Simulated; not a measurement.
# O3PbTi, revPBE with spin-orbit coupling: a self-consistent calculation at fixed positions

Program: an electronic-structure code (development build), plane waves with its own PAW datasets. The cell matches entry 1521255 of the Crystallography Open Database, at 1.000 times its volume per atom.

## Input

Lengths are in Å, energies in eV and positions fractional. Keys for the starting density, mixing and convergence are left out.

```yaml
crystal:
  lattice:
    - [3.9039, 0.0, 0.0]
    - [0.0, 3.9039, 0.0]
    - [0.0, 0.0, 4.1348]
  atoms:
    - { symbol: O, position: [0.5, 0.0, 0.613] }
    - { symbol: O, position: [0.0, 0.5, 0.613] }
    - { symbol: O, position: [0.5, 0.5, 0.1339] }
    - { symbol: Pb, position: [0.0, 0.0, 0.0] }
    - { symbol: Ti, position: [0.5, 0.5, 0.5281], spin: 1, spin_axis: [0.0, 0.0, 1.0] }
kpoints:
  mp_grid: { grid: [5, 5, 4], shift: [0.0, 0.0, 0.0] }
magnetization:
  noncollinear: true
  spin_orbit: true
scf:
  occupations: { method: fermi_dirac, width: 0.0111 }
hamiltonian:
  pseudopotentials: { kind: paw_fr }
  xc: revpbe
basis:
  ecutwfc: 420
```

## Result

- Free energy: -16168.2107 eV per cell, -3233.6421 eV per atom (its zero depends on the PAW datasets)
- Energy extrapolated to zero smearing: -16168.2107 eV per cell
- Valence electrons: 44
- k-points at the start of the run: 19
- Spin: spinor wavefunctions, with every site's spin moment under 0.01 μB

Electrons near each atom are the smooth valence density's integral over a sphere (radii in Å: O 0.95, Pb 1.40, Ti 1.40). The spheres may overlap, only waves up to 11 Å⁻¹ are summed, and the values aren't ionic charges.

| Atom | Electrons |
|---|---|
| O 1 | 5.71 |
| O 2 | 5.71 |
| O 3 | 5.81 |
| Pb 4 | 11.85 |
| Ti 5 | 12.53 |

Long-wave Fourier components of the smooth valence density, as its integral over the cell times exp(-iG·r), in electrons:

| h k l | d, Å | Re | Im |
|---|---|---|---|
| 0 0 1 | 4.135 | -3.51 | 4.42 |
| 0 1 0 | 3.904 | -4.34 | 0.00 |
| 1 0 0 | 3.904 | -4.34 | 0.00 |
| 0 1 1 | 2.839 | 10.9 | 2.01 |
| 0 1 -1 | 2.839 | 10.9 | -2.01 |
| 1 0 1 | 2.839 | 10.9 | 2.01 |
| 1 0 -1 | 2.839 | 10.9 | -2.01 |
| 1 1 0 | 2.760 | 9.28 | 0.00 |
| 1 -1 0 | 2.760 | 9.28 | 0.00 |
| 1 1 1 | 2.296 | 7.67 | -6.47 |
| 1 1 -1 | 2.296 | 7.67 | 6.47 |
| 1 -1 1 | 2.296 | 7.67 | -6.47 |
| 1 -1 -1 | 2.296 | 7.67 | 6.47 |
| 0 0 2 | 2.067 | 9.76 | -11.2 |

This state isn't known to be the ground state.
